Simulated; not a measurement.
# Ho2P6, r2SCAN: a self-consistent calculation at fixed positions

Program: an electronic-structure code (development build), plane waves with its own PAW datasets. The cell is a known structure type with other elements put in, at an estimated volume. It was generated, and needn't be a real material.

## Input

Lengths are in Å, energies in eV and positions fractional. Keys for the starting density, mixing and convergence are left out.

```yaml
crystal:
  lattice:
    - [3.643413, 0.0, 0.0]
    - [1.821707, -10.764901, 0.0]
    - [0.0, 0.0, -3.644691]
  atoms:
    - { symbol: Ho, position: [0.3298, 0.3404, 0.25], spin: 4.0 }
    - { symbol: Ho, position: [0.6702, 0.6596, 0.75], spin: 4.0 }
    - { symbol: P, position: [0.20566, 0.58868, 0.25], spin: 0.0 }
    - { symbol: P, position: [0.79434, 0.41132, 0.75], spin: 0.0 }
    - { symbol: P, position: [0.92803, 0.14394, 0.25], spin: 0.0 }
    - { symbol: P, position: [0.07197, 0.85606, 0.75], spin: 0.0 }
    - { symbol: P, position: [0.42816, 0.14368, 0.75], spin: 0.0 }
    - { symbol: P, position: [0.57184, 0.85632, 0.25], spin: 0.0 }
kpoints:
  mp_grid: { grid: [5, 2, 5], shift: [0.5, 0.5, 0.0] }
magnetization:
  spin_polarized: true
scf:
  occupations: { method: gaussian, width: 0.0558 }
hamiltonian:
  pseudopotentials: { kind: paw }
  xc: r2scan
basis:
  ecutwfc: 500
```

## Result

- Free energy: -27221.1033 eV per cell, -3402.6379 eV per atom (its zero depends on the PAW datasets)
- Energy extrapolated to zero smearing: -27221.1010 eV per cell
- Valence electrons: 72
- k-points at the start of the run: 25 (the crystal's symmetry wasn't imposed)
- Spin: collinear
- Total spin moment of the cell: about 9.1 μB

Electrons near each atom are the smooth valence density's integral over a sphere (radii in Å: Ho 1.40, P 1.39). The spheres may overlap, only waves up to 11 Å⁻¹ are summed, and the values aren't ionic charges. The spin moments are the program's own, from other spheres that don't overlap.

| Atom | Electrons | Spin moment, μB |
|---|---|---|
| Ho 1 | 19.14 | 4.05 |
| Ho 2 | 19.14 | 4.05 |
| P 3 | 4.65 | 0.07 |
| P 4 | 4.65 | 0.07 |
| P 5 | 4.38 | 0.13 |
| P 6 | 4.38 | 0.13 |
| P 7 | 4.38 | 0.08 |
| P 8 | 4.38 | 0.08 |

Long-wave Fourier components of the smooth valence density, as its integral over the cell times exp(-iG·r), in electrons:

| h k l | d, Å | Re | Im |
|---|---|---|---|
| 0 1 0 | 10.765 | -18.1 | 0.00 |
| 0 2 0 | 5.383 | -15.1 | 0.00 |
| 1 1 0 | 3.592 | -13.1 | 0.00 |
| 1 0 0 | 3.592 | -13.1 | 0.00 |
| 0 3 0 | 3.588 | 21.8 | 0.00 |
| 0 1 1 | 3.452 | -22.3 | 0.00 |
| 0 1 -1 | 3.452 | 22.3 | 0.00 |
| 1 2 0 | 3.249 | 25.1 | 0.00 |
| 1 -1 0 | 3.249 | 25.1 | 0.00 |
| 0 2 1 | 3.018 | 21.2 | 0.00 |
| 0 2 -1 | 3.018 | -21.2 | 0.00 |
| 1 3 0 | 2.781 | -12.1 | 0.00 |
| 1 -2 0 | 2.781 | -12.1 | 0.00 |
| 0 4 0 | 2.691 | -22.0 | 0.00 |

This state isn't known to be the ground state. An open f shell has many self-consistent states, and a run often ends in a higher one.
